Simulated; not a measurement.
# AsTb, a composed functional: a self-consistent calculation at fixed positions

Program: an electronic-structure code (development build), plane waves with its own PAW datasets. The cell is a known structure type with other elements put in, at an estimated volume. It was generated, and needn't be a real material.

## Input

Lengths are in Å, energies in eV and positions fractional. Keys for the starting density, mixing and convergence are left out.

```yaml
crystal:
  lattice:
    - [0.0, 2.94621, 2.94621]
    - [2.94621, 0.0, 2.94621]
    - [2.94621, 2.94621, 0.0]
  atoms:
    - { symbol: As, position: [0.0, 0.0, 0.0] }
    - { symbol: Tb, position: [0.5, 0.5, 0.5] }
kpoints:
  mp_grid: { grid: [5, 5, 5], shift: [0.0, 0.0, 0.0] }
magnetization:
  spin_polarized: false
scf:
  occupations: { method: fermi_dirac }
  lower_state_search: "off"
hamiltonian:
  pseudopotentials: { kind: paw }
  xc:
    exchange: { pbe: { weight: 1.0, kappa: 0.587, mu: 0.2456 } }
    correlation: pbe
basis:
  ecutwfc: 420
```

## Result

- Free energy: -14827.0940 eV per cell, -7413.5470 eV per atom (its zero depends on the PAW datasets)
- Energy extrapolated to zero smearing: -14826.6852 eV per cell
- Valence electrons: 34
- k-points at the start of the run: 10
- Spin: not polarised

Electrons near each atom are the smooth valence density's integral over a sphere (radii in Å: As 1.40, Tb 1.40). The spheres may overlap, only waves up to 11 Å⁻¹ are summed, and the values aren't ionic charges.

| Atom | Electrons |
|---|---|
| As 1 | 14.17 |
| Tb 2 | 16.84 |

Long-wave Fourier components of the smooth valence density, as its integral over the cell times exp(-iG·r), in electrons:

| h k l | d, Å | Re | Im |
|---|---|---|---|
| 0 0 1 | 3.402 | -1.75 | 0.00 |
| 0 1 0 | 3.402 | -1.75 | 0.00 |
| 1 0 0 | 3.402 | -1.75 | 0.00 |
| 1 1 1 | 3.402 | -1.75 | 0.00 |
| 0 1 1 | 2.946 | 21.4 | 0.00 |
| 1 0 1 | 2.946 | 21.4 | 0.00 |
| 1 1 0 | 2.946 | 21.4 | 0.00 |
| 1 2 1 | 2.083 | 15.5 | 0.00 |
| 2 1 1 | 2.083 | 15.5 | 0.00 |
| 0 1 -1 | 2.083 | 15.5 | 0.00 |
| 1 0 -1 | 2.083 | 15.5 | 0.00 |
| 1 1 2 | 2.083 | 15.5 | 0.00 |
| 1 -1 0 | 2.083 | 15.5 | 0.00 |
| 0 1 2 | 1.777 | -0.26 | 0.00 |

This state isn't known to be the ground state.
